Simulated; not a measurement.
# NZnGe, BLYP: a self-consistent calculation at fixed positions

Program: an electronic-structure code (development build), plane waves with its own PAW datasets. The cell is a known structure type with other elements put in, then strained and with its atoms displaced. It was generated, and needn't be a real material.

## Input

Lengths are in Å, energies in eV and positions fractional. Keys for the starting density, mixing and convergence are left out.

```yaml
crystal:
  lattice:
    - [0.037533, 2.60901, 2.608953]
    - [2.565749, 0.05379, 2.592697]
    - [2.540455, 2.56746, 0.079084]
  atoms:
    - { symbol: "N", position: [0.92108, 0.032007, 0.978769] }
    - { symbol: Zn, position: [0.670304, 0.731201, 0.766565] }
    - { symbol: Ge, position: [0.303949, 0.301051, 0.135417] }
kpoints:
  mp_grid: { grid: [6, 6, 6], shift: [0.0, 0.0, 0.0] }
magnetization:
  spin_polarized: false
scf:
  occupations: { method: fermi_dirac }
  lower_state_search: "off"
hamiltonian:
  pseudopotentials: { kind: paw }
  xc: blyp
basis:
  ecutwfc: 420
```

## Result

- Free energy: -8013.2264 eV per cell, -2671.0755 eV per atom (its zero depends on the PAW datasets)
- Energy extrapolated to zero smearing: -8013.2104 eV per cell
- Valence electrons: 31
- k-points at the start of the run: 112
- Spin: not polarised

Electrons near each atom are the smooth valence density's integral over a sphere (radii in Å: N 1.02, Zn 1.40, Ge 1.40). The spheres may overlap, only waves up to 11 Å⁻¹ are summed, and the values aren't ionic charges.

| Atom | Electrons |
|---|---|
| N 1 | 4.95 |
| Zn 2 | 12.07 |
| Ge 3 | 13.86 |

Long-wave Fourier components of the smooth valence density, as its integral over the cell times exp(-iG·r), in electrons:

| h k l | d, Å | Re | Im |
|---|---|---|---|
| 1 1 1 | 3.012 | 6.68 | 3.76 |
| 1 0 0 | 2.954 | -4.22 | -0.17 |
| 0 1 0 | 2.930 | -0.73 | -1.50 |
| 0 0 1 | 2.891 | 10.4 | 1.50 |
| 1 0 1 | 2.560 | -12.9 | -4.53 |
| 1 1 0 | 2.559 | -10.4 | 1.72 |
| 0 1 1 | 2.534 | -12.8 | -3.67 |
| 2 1 1 | 1.845 | 10.7 | 4.66 |
| 1 2 1 | 1.823 | 13.0 | 2.16 |
| 1 1 2 | 1.805 | 11.6 | 7.97 |
| 1 -1 0 | 1.797 | 13.4 | 3.19 |
| 1 0 -1 | 1.779 | 9.50 | -1.87 |
| 0 1 -1 | 1.777 | 10.5 | -4.96 |
| 2 2 1 | 1.569 | -6.98 | -1.90 |

This state isn't known to be the ground state.
